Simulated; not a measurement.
# Pr2O2Br2, PBE with spin-orbit coupling: a self-consistent calculation at fixed positions

Program: an electronic-structure code (development build), plane waves with its own PAW datasets. The cell is strained, with displaced atoms. It was generated, and needn't be a real material.

## Input

Lengths are in Å, energies in eV and positions fractional. Keys for the starting density, mixing and convergence are left out.

```yaml
crystal:
  lattice:
    - [4.116246, 0.019913, 0.013709]
    - [0.019913, 4.070875, 0.050017]
    - [0.025169, 0.091828, 7.426591]
  atoms:
    - { symbol: Pr, position: [0.292307, 0.261831, 0.187252], spin: 2, spin_axis: [0.00339, 0.01236, 0.99992] }
    - { symbol: Pr, position: [0.755841, 0.730261, 0.856445], spin: 2, spin_axis: [0.00339, 0.01236, 0.99992] }
    - { symbol: O, position: [0.775603, 0.262322, 0.00088] }
    - { symbol: O, position: [0.257838, 0.734125, 0.00132] }
    - { symbol: Br, position: [0.292052, 0.256922, 0.656368] }
    - { symbol: Br, position: [0.723019, 0.73671, 0.363465] }
kpoints:
  mp_grid: { grid: [5, 5, 3], shift: [0.0, 0.0, 0.5] }
magnetization:
  noncollinear: true
  spin_orbit: true
scf:
  occupations: { method: methfessel_paxton, width: 0.064 }
hamiltonian:
  pseudopotentials: { kind: paw_fr }
  xc: pbe
basis:
  ecutwfc: 420
```

## Result

- Free energy: -20595.8400 eV per cell, -3432.6400 eV per atom (its zero depends on the PAW datasets)
- Energy extrapolated to zero smearing: -20595.8410 eV per cell
- Valence electrons: 52
- k-points at the start of the run: 75
- Spin: spinor wavefunctions
- Total spin moment of the cell: about (0.1, 0.5, 3.6) μB

Electrons near each atom are the smooth valence density's integral over a sphere (radii in Å: Pr 1.40, O 0.95, Br 1.40). The spheres may overlap, only waves up to 11 Å⁻¹ are summed, and the values aren't ionic charges. The spin moments are the program's own, under a smooth weight round each atom that overlaps its neighbours', so an atom can show some of a neighbour's spin and they needn't add up to the total.

| Atom | Electrons | Spin moment (x, y, z), μB |
|---|---|---|
| Pr 1 | 10.40 | 0.07, 0.25, 1.75 |
| Pr 2 | 10.52 | 0.05, 0.21, 1.57 |
| O 3 | 5.69 | 0.00, 0.00, 0.01 |
| O 4 | 5.68 | 0.00, 0.00, 0.01 |
| Br 5 | 6.13 | 0.00, 0.00, -0.01 |
| Br 6 | 6.15 | 0.00, 0.00, -0.01 |

Long-wave Fourier components of the smooth valence density, as its integral over the cell times exp(-iG·r), in electrons:

| h k l | d, Å | Re | Im |
|---|---|---|---|
| 0 0 1 | 7.425 | 15.3 | -1.10 |
| 1 0 0 | 4.116 | -3.16 | 0.27 |
| 0 1 0 | 4.070 | -3.07 | -0.08 |
| 0 0 2 | 3.712 | 1.33 | 2.00 |
| 1 0 1 | 3.610 | -4.83 | 2.87 |
| 0 1 1 | 3.606 | -7.16 | 1.19 |
| 1 0 -1 | 3.590 | 6.78 | -0.28 |
| 0 1 -1 | 3.532 | 4.40 | 1.33 |
| 1 1 0 | 2.908 | -6.91 | 0.65 |
| 1 -1 0 | 2.880 | 6.96 | -1.20 |
| 0 1 2 | 2.777 | -13.4 | 2.53 |
| 1 0 2 | 2.766 | -11.2 | 4.03 |
| 1 0 -2 | 2.748 | 14.4 | 1.46 |
| 1 1 1 | 2.728 | 7.14 | -0.18 |

This state isn't known to be the ground state. An open f shell has many self-consistent states, and a run often ends in a higher one.
